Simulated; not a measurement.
# CoO2H2, HSE06: a self-consistent calculation at fixed positions

Program: an electronic-structure code (development build), plane waves with its own PAW datasets. The cell is a crystal's, with a point defect. It was generated, and needn't be a real material.

## Input

Lengths are in Å, energies in eV and positions fractional. Keys for the starting density, mixing and convergence are left out.

```yaml
crystal:
  lattice:
    - [1.500145, 2.618782, -0.005347]
    - [-1.478743, 2.606426, -0.035429]
    - [0.04563, -0.03571, 4.582102]
  atoms:
    - { symbol: Co, position: [0.006758, 0.010075, 0.002533], spin: 3.0 }
    - { symbol: O, position: [0.343253, 0.340592, 0.222013] }
    - { symbol: O, position: [0.690536, 0.672576, 0.756646] }
    - { symbol: H, position: [0.345524, 0.30609, 0.453183] }
    - { symbol: H, position: [0.636444, 0.697484, 0.584318] }
kpoints:
  mp_grid: { grid: [7, 7, 4], shift: [0, 0, 0] }
magnetization:
  spin_polarized: true
scf:
  occupations: { method: fermi_dirac }
hamiltonian:
  pseudopotentials: { kind: paw }
  xc: hse06
basis:
  ecutwfc: 420
```

## Result

- Free energy: -6290.0532 eV per cell, -1258.0106 eV per atom (its zero depends on the PAW datasets)
- Energy extrapolated to zero smearing: -6290.0532 eV per cell
- Valence electrons: 31
- k-points at the start of the run: 99
- Spin: collinear
- Total spin moment of the cell: about 3.0 μB

Electrons near each atom are the smooth valence density's integral over a sphere (radii in Å: Co 1.39, O 0.95, H 0.66). The spheres may overlap, only waves up to 11 Å⁻¹ are summed, and the values aren't ionic charges. The spin moments are the program's own, from other spheres that don't overlap.

| Atom | Electrons | Spin moment, μB |
|---|---|---|
| Co 1 | 16.84 | 2.59 |
| O 2 | 5.89 | 0.07 |
| O 3 | 6.12 | 0.03 |
| H 4 | 0.84 | 0.00 |
| H 5 | 1.62 | 0.00 |

Long-wave Fourier components of the smooth valence density, as the integral over the cell of the density times exp(-iG·r), in electrons:

| h k l | d, Å | Re | Im |
|---|---|---|---|
| 0 0 1 | 4.581 | 14.4 | 0.02 |
| 1 1 0 | 2.612 | 6.73 | -0.67 |
| 1 0 0 | 2.597 | 7.28 | -0.05 |
| 0 1 0 | 2.578 | 7.16 | -0.49 |
| 0 0 2 | 2.291 | 3.97 | -1.44 |
| 1 1 -1 | 2.285 | 4.36 | 0.49 |
| 0 1 -1 | 2.271 | 16.9 | -1.07 |
| 1 0 1 | 2.269 | 4.03 | -0.43 |
| 1 1 1 | 2.254 | 16.7 | -1.80 |
| 1 0 -1 | 2.250 | 17.1 | -1.18 |
| 0 1 1 | 2.223 | 4.03 | -1.05 |
| 1 1 -2 | 1.736 | 10.2 | -1.05 |
| 0 1 -2 | 1.734 | 11.1 | -1.00 |
| 1 0 2 | 1.726 | 9.75 | -0.62 |

This state isn't known to be the ground state. A hybrid can settle in a wrong state on a partly filled d or f shell, so these values are doubtful.
